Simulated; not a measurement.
# RbScCl2, a composed functional: a self-consistent calculation at fixed positions

Program: an electronic-structure code (development build), plane waves with its own PAW datasets. The cell is a known structure type with other elements put in, at an estimated volume. It was generated, and needn't be a real material.

## Input

Lengths are in Å, energies in eV and positions fractional. Keys for the starting density, mixing and convergence are left out.

```yaml
crystal:
  lattice:
    - [1.955975, 3.387847, 0.0]
    - [-1.955975, 3.387847, 0.0]
    - [0.0, -2.258561, 7.71379]
  atoms:
    - { symbol: Rb, position: [0.0, 0.0, 0.0] }
    - { symbol: Sc, position: [0.5, 0.5, 0.5] }
    - { symbol: Cl, position: [0.22811, 0.22811, 0.68433] }
    - { symbol: Cl, position: [0.77189, 0.77189, 0.31567] }
kpoints:
  mp_grid: { grid: [3, 3, 1], shift: [0, 0, 0] }
magnetization:
  spin_polarized: false
scf:
  occupations: { method: fermi_dirac, width: 0.1022 }
hamiltonian:
  pseudopotentials: { kind: paw }
  xc:
    exchange: hjs_pbesol
    correlation: pbesol
    exx: { coeff: 0.346, omega: 0.296 }
basis:
  ecutwfc: 420
```

## Result

The hybrid ran on the mesh above. Its free energy and density were then corrected to a 5×5×3 mesh, by adding the change that a PBEsol run showed between the two meshes.

- Free energy: -7505.1252 eV per cell, -1876.2813 eV per atom (its zero depends on the PAW datasets)
- Valence electrons: 34
- k-points at the start of the run: 4
- Spin: not polarised

Electrons near each atom are the smooth valence density's integral over a sphere (radii in Å: Rb 1.40, Sc 1.40, Cl 1.28). The spheres may overlap, only waves up to 11 Å⁻¹ are summed, and the values aren't ionic charges.

| Atom | Electrons |
|---|---|
| Rb 1 | 7.48 |
| Sc 2 | 9.49 |
| Cl 3 | 6.29 |
| Cl 4 | 6.29 |

Long-wave Fourier components of the smooth valence density, as its integral over the cell times exp(-iG·r), in electrons:

| h k l | d, Å | Re | Im |
|---|---|---|---|
| 0 0 1 | 7.714 | -7.19 | 0.00 |
| 0 0 2 | 3.857 | 6.61 | 0.00 |
| 0 1 0 | 3.352 | -1.07 | 0.00 |
| 1 1 -1 | 3.352 | -1.07 | 0.00 |
| 1 0 0 | 3.352 | -1.07 | 0.00 |
| 0 1 -1 | 3.251 | 3.79 | 0.00 |
| 1 1 0 | 3.251 | 3.82 | 0.00 |
| 1 0 -1 | 3.251 | 3.79 | 0.00 |
| 0 1 1 | 2.924 | 15.9 | 0.00 |
| 1 0 1 | 2.924 | 15.9 | 0.00 |
| 1 1 -2 | 2.924 | 15.9 | 0.00 |
| 0 1 -2 | 2.734 | 1.65 | 0.00 |
| 1 1 1 | 2.734 | 1.62 | 0.00 |
| 1 0 -2 | 2.734 | 1.65 | 0.00 |

This state isn't known to be the ground state.
